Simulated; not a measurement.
# Li2SnAg, PBE: a self-consistent calculation at fixed positions

Program: an electronic-structure code (development build), plane waves with its own PAW datasets. The cell is a known structure type with other elements put in, at an estimated volume. It was generated, and needn't be a real material.

## Input

Lengths are in Å, energies in eV and positions fractional. Keys for the starting density, mixing and convergence are left out.

```yaml
crystal:
  lattice:
    - [0.0, 3.215129, 3.215129]
    - [3.215129, 0.0, 3.215129]
    - [3.215129, 3.215129, 0.0]
  atoms:
    - { symbol: Li, position: [0.5, 0.5, 0.5] }
    - { symbol: Sn, position: [0.0, 0.0, 0.0] }
    - { symbol: Ag, position: [0.75, 0.75, 0.75] }
    - { symbol: Li, position: [0.25, 0.25, 0.25] }
kpoints:
  mp_grid: { grid: [5, 5, 5], shift: [0.0, 0.0, 0.0] }
magnetization:
  spin_polarized: false
scf:
  occupations: { method: fermi_dirac }
  lower_state_search: "off"
hamiltonian:
  pseudopotentials: { kind: paw }
  xc: pbe
basis:
  ecutwfc: 420
```

## Result

- Free energy: -14025.6318 eV per cell, -3506.4079 eV per atom (its zero depends on the PAW datasets)
- Energy extrapolated to zero smearing: -14025.6131 eV per cell
- Valence electrons: 39
- k-points at the start of the run: 10
- Spin: not polarised

Electrons near each atom are the smooth valence density's integral over a sphere (radii in Å: Li 1.40, Sn 1.40, Ag 1.40). The spheres may overlap, only waves up to 11 Å⁻¹ are summed, and the values aren't ionic charges.

| Atom | Electrons |
|---|---|
| Li 1 | 2.74 |
| Sn 2 | 12.37 |
| Ag 3 | 18.19 |
| Li 4 | 2.81 |

Long-wave Fourier components of the smooth valence density, as its integral over the cell times exp(-iG·r), in electrons:

| h k l | d, Å | Re | Im |
|---|---|---|---|
| 0 1 0 | 3.712 | 7.51 | 12.3 |
| 1 0 0 | 3.712 | 7.51 | 12.3 |
| 1 1 1 | 3.712 | 7.51 | -12.3 |
| 0 0 1 | 3.712 | 7.51 | 12.3 |
| 0 1 1 | 3.215 | -4.59 | 0.00 |
| 1 0 1 | 3.215 | -4.59 | 0.00 |
| 1 1 0 | 3.215 | -4.59 | 0.00 |
| 0 1 -1 | 2.273 | 19.0 | 0.00 |
| 1 0 -1 | 2.273 | 19.0 | 0.00 |
| 1 1 2 | 2.273 | 19.0 | 0.00 |
| 1 2 1 | 2.273 | 19.0 | 0.00 |
| 1 -1 0 | 2.273 | 19.0 | 0.00 |
| 2 1 1 | 2.273 | 19.0 | 0.00 |
| 0 2 1 | 1.939 | 3.51 | -6.48 |

This state isn't known to be the ground state.
